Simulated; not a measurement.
# Hg2Ce2Pt2S6, r2SCAN: a self-consistent calculation at fixed positions

Program: an electronic-structure code (development build), plane waves with its own PAW datasets. The cell is a known structure type with other elements put in, then strained and with its atoms displaced. It was generated, and needn't be a real material.

## Input

Lengths are in Å, energies in eV and positions fractional. Keys for the starting density, mixing and convergence are left out.

```yaml
crystal:
  lattice:
    - [3.992919, 0.07072, -0.07774]
    - [1.868945, -7.315109, -0.063531]
    - [0.201228, -0.035403, -10.40083]
  atoms:
    - { symbol: Hg, position: [0.45698, 0.088267, 0.748278] }
    - { symbol: Hg, position: [0.554109, 0.906609, 0.241197] }
    - { symbol: Ce, position: [0.995536, 0.995278, 0.996331] }
    - { symbol: Ce, position: [0.007401, 0.00676, 0.499915] }
    - { symbol: Pt, position: [0.740105, 0.511026, 0.744521] }
    - { symbol: Pt, position: [0.274428, 0.474901, 0.251171] }
    - { symbol: S, position: [0.378831, 0.254204, 0.943697] }
    - { symbol: S, position: [0.640711, 0.752155, 0.446143] }
    - { symbol: S, position: [0.633654, 0.76456, 0.047939] }
    - { symbol: S, position: [0.368367, 0.263262, 0.557171] }
    - { symbol: S, position: [0.057216, 0.873811, 0.745724] }
    - { symbol: S, position: [0.921459, 0.12612, 0.245518] }
kpoints:
  mp_grid: { grid: [5, 3, 2], shift: [0.0, 0.5, 0.0] }
magnetization:
  spin_polarized: false
scf:
  occupations: { method: methfessel_paxton, width: 0.0119 }
  lower_state_search: standard
hamiltonian:
  pseudopotentials: { kind: paw }
  xc: r2scan
basis:
  ecutwfc: 500
```

## Result

- Free energy: -71345.8788 eV per cell, -5945.4899 eV per atom (its zero depends on the PAW datasets)
- Energy extrapolated to zero smearing: -71345.8788 eV per cell
- Valence electrons: 136
- k-points at the start of the run: 16
- Spin: not polarised

Electrons near each atom are the smooth valence density's integral over a sphere (radii in Å: Hg 1.40, Ce 1.40, Pt 1.40, S 1.32). The spheres may overlap, only waves up to 11 Å⁻¹ are summed, and the values aren't ionic charges.

| Atom | Electrons |
|---|---|
| Hg 1 | 18.88 |
| Hg 2 | 18.90 |
| Ce 3 | 9.39 |
| Ce 4 | 9.31 |
| Pt 5 | 16.53 |
| Pt 6 | 16.53 |
| S 7 | 5.33 |
| S 8 | 5.32 |
| S 9 | 5.51 |
| S 10 | 5.34 |
| S 11 | 5.39 |
| S 12 | 5.37 |

Long-wave Fourier components of the smooth valence density, as its integral over the cell times exp(-iG·r), in electrons:

| h k l | d, Å | Re | Im |
|---|---|---|---|
| 0 0 1 | 10.395 | 0.21 | 0.66 |
| 0 1 0 | 7.347 | 25.0 | -1.10 |
| 0 1 1 | 6.022 | 16.8 | 1.10 |
| 0 1 -1 | 5.978 | -12.8 | 1.02 |
| 0 0 2 | 5.197 | -41.7 | -2.90 |
| 0 1 2 | 4.259 | 10.6 | 0.15 |
| 0 1 -2 | 4.228 | 9.39 | 2.10 |
| 1 0 0 | 3.884 | -21.5 | 1.81 |
| 1 1 0 | 3.816 | -19.8 | 1.74 |
| 1 0 1 | 3.682 | -11.3 | 1.49 |
| 0 2 0 | 3.673 | 35.1 | 3.93 |
| 1 1 1 | 3.628 | 11.6 | 1.16 |
| 1 0 -1 | 3.596 | 9.56 | -0.29 |
| 1 1 -1 | 3.537 | -12.9 | 0.84 |

This state isn't known to be the ground state.
